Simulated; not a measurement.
# F6CdH, PBE: a self-consistent calculation at fixed positions

Program: an electronic-structure code (development build), plane waves with its own PAW datasets. The cell is a known structure type with other elements put in, then strained and with its atoms displaced. It was generated, and needn't be a real material.

## Input

Lengths are in Å, energies in eV and positions fractional. Keys for the starting density, mixing and convergence are left out.

```yaml
crystal:
  lattice:
    - [5.041612, -0.022327, 0.021019]
    - [-2.540142, 4.363381, 0.010029]
    - [-2.507233, 1.484488, 4.791631]
  atoms:
    - { symbol: F, position: [0.231381, 0.093244, 0.77024] }
    - { symbol: F, position: [0.962241, 0.409338, 0.799935] }
    - { symbol: F, position: [0.591721, 0.759168, 0.761987] }
    - { symbol: F, position: [0.769338, 0.901306, 0.216643] }
    - { symbol: F, position: [0.111673, 0.627235, 0.225154] }
    - { symbol: F, position: [0.39489, 0.232225, 0.227696] }
    - { symbol: Cd, position: [0.486561, 0.523808, 0.476075] }
    - { symbol: H, position: [0.981868, 0.968963, 0.023383] }
kpoints:
  mp_grid: { grid: [4, 4, 4], shift: [0.0, 0.0, 0.0] }
magnetization:
  spin_polarized: false
scf:
  occupations: { method: fermi_dirac }
  lower_state_search: "off"
hamiltonian:
  pseudopotentials: { kind: paw }
  xc: pbe
basis:
  ecutwfc: 420
```

## Result

- Free energy: -13108.0562 eV per cell, -1638.5070 eV per atom (its zero depends on the PAW datasets)
- Energy extrapolated to zero smearing: -13107.8097 eV per cell
- Valence electrons: 63
- k-points at the start of the run: 36
- Spin: not polarised

Electrons near each atom are the smooth valence density's integral over a sphere (radii in Å: F 0.96, Cd 1.40, H 0.66). The spheres may overlap, only waves up to 11 Å⁻¹ are summed, and the values aren't ionic charges.

| Atom | Electrons |
|---|---|
| F 1 | 6.46 |
| F 2 | 6.41 |
| F 3 | 6.48 |
| F 4 | 6.54 |
| F 5 | 6.57 |
| F 6 | 6.46 |
| Cd 7 | 18.76 |
| H 8 | 0.26 |

Long-wave Fourier components of the smooth valence density, as its integral over the cell times exp(-iG·r), in electrons:

| h k l | d, Å | Re | Im |
|---|---|---|---|
| 0 0 1 | 4.795 | -9.26 | -2.69 |
| 1 -1 -1 | 4.187 | -11.9 | -1.02 |
| 1 0 0 | 4.174 | -13.0 | -4.20 |
| 0 1 0 | 4.155 | -13.3 | 3.76 |
| 1 -1 0 | 3.745 | 17.4 | 4.74 |
| 0 1 1 | 3.739 | 17.1 | -1.15 |
| 1 0 -1 | 3.700 | 17.3 | -1.41 |
| 1 0 1 | 2.787 | 13.8 | 3.53 |
| 1 -1 -2 | 2.776 | 10.7 | 0.67 |
| 0 1 -1 | 2.759 | 10.1 | -3.31 |
| 1 -2 -1 | 2.524 | 1.85 | 2.51 |
| 2 -1 -1 | 2.521 | -5.47 | 3.60 |
| 1 1 0 | 2.505 | -2.32 | 0.20 |
| 0 1 2 | 2.410 | -10.4 | -5.04 |

This state isn't known to be the ground state.
